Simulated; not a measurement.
# Ta2Se4Sn2, PBE: a self-consistent calculation at fixed positions

Program: an electronic-structure code (development build), plane waves with its own PAW datasets. The cell is a known structure type with other elements put in, at an estimated volume. It was generated, and needn't be a real material.

## Input

Lengths are in Å, energies in eV and positions fractional. Keys for the starting density, mixing and convergence are left out.

```yaml
crystal:
  lattice:
    - [1.7257, 2.988996, 0.0]
    - [-1.7257, 2.988996, 0.0]
    - [0.0, 0.0, 18.202932]
  atoms:
    - { symbol: Ta, position: [0.3333, 0.3334, 0.25] }
    - { symbol: Ta, position: [0.6666, 0.6667, 0.75] }
    - { symbol: Se, position: [0.0, 0.0, 0.1606] }
    - { symbol: Se, position: [0.0, 0.0, 0.6606] }
    - { symbol: Se, position: [0.0, 0.0, 0.3394] }
    - { symbol: Se, position: [0.0, 0.0, 0.8394] }
    - { symbol: Sn, position: [0.0, 0.0, 0.0] }
    - { symbol: Sn, position: [0.0, 0.0, 0.5] }
kpoints:
  mp_grid: { grid: [6, 6, 1], shift: [0.0, 0.0, 0.5] }
magnetization:
  spin_polarized: false
scf:
  occupations: { method: fermi_dirac, width: 0.015 }
  lower_state_search: "off"
hamiltonian:
  pseudopotentials: { kind: paw }
  xc: pbe
basis:
  ecutwfc: 420
```

## Result

- Free energy: -53794.2237 eV per cell, -6724.2780 eV per atom (its zero depends on the PAW datasets)
- Energy extrapolated to zero smearing: -53794.2172 eV per cell
- Valence electrons: 118
- k-points at the start of the run: 13
- Spin: not polarised

Electrons near each atom are the smooth valence density's integral over a sphere (radii in Å: Ta 1.40, Se 1.40, Sn 1.40). The spheres may overlap, only waves up to 11 Å⁻¹ are summed, and the values aren't ionic charges.

| Atom | Electrons |
|---|---|
| Ta 1 | 11.35 |
| Ta 2 | 11.35 |
| Se 3 | 15.22 |
| Se 4 | 15.22 |
| Se 5 | 15.22 |
| Se 6 | 15.22 |
| Sn 7 | 12.05 |
| Sn 8 | 12.05 |

Long-wave Fourier components of the smooth valence density, as the integral over the cell of the density times exp(-iG·r), in electrons:

| h k l | d, Å | Re | Im |
|---|---|---|---|
| 0 0 2 | 9.101 | -24.3 | 0.00 |
| 0 0 4 | 4.551 | 6.83 | 0.00 |
| 0 0 6 | 3.034 | 46.1 | 0.00 |
| 0 1 0 | 2.989 | 53.0 | 0.00 |
| 1 0 0 | 2.989 | 53.0 | 0.00 |
| 1 1 0 | 2.989 | 53.0 | 0.00 |
| 0 1 1 | 2.950 | -11.1 | 0.00 |
| 0 1 -1 | 2.950 | 11.1 | 0.00 |
| 1 0 1 | 2.950 | -11.1 | 0.00 |
| 1 0 -1 | 2.950 | 11.1 | 0.00 |
| 1 1 1 | 2.950 | 11.1 | 0.00 |
| 1 1 -1 | 2.950 | -11.1 | 0.00 |
| 0 1 2 | 2.840 | 3.37 | 0.00 |
| 0 1 -2 | 2.840 | 3.37 | 0.00 |

This state isn't known to be the ground state.
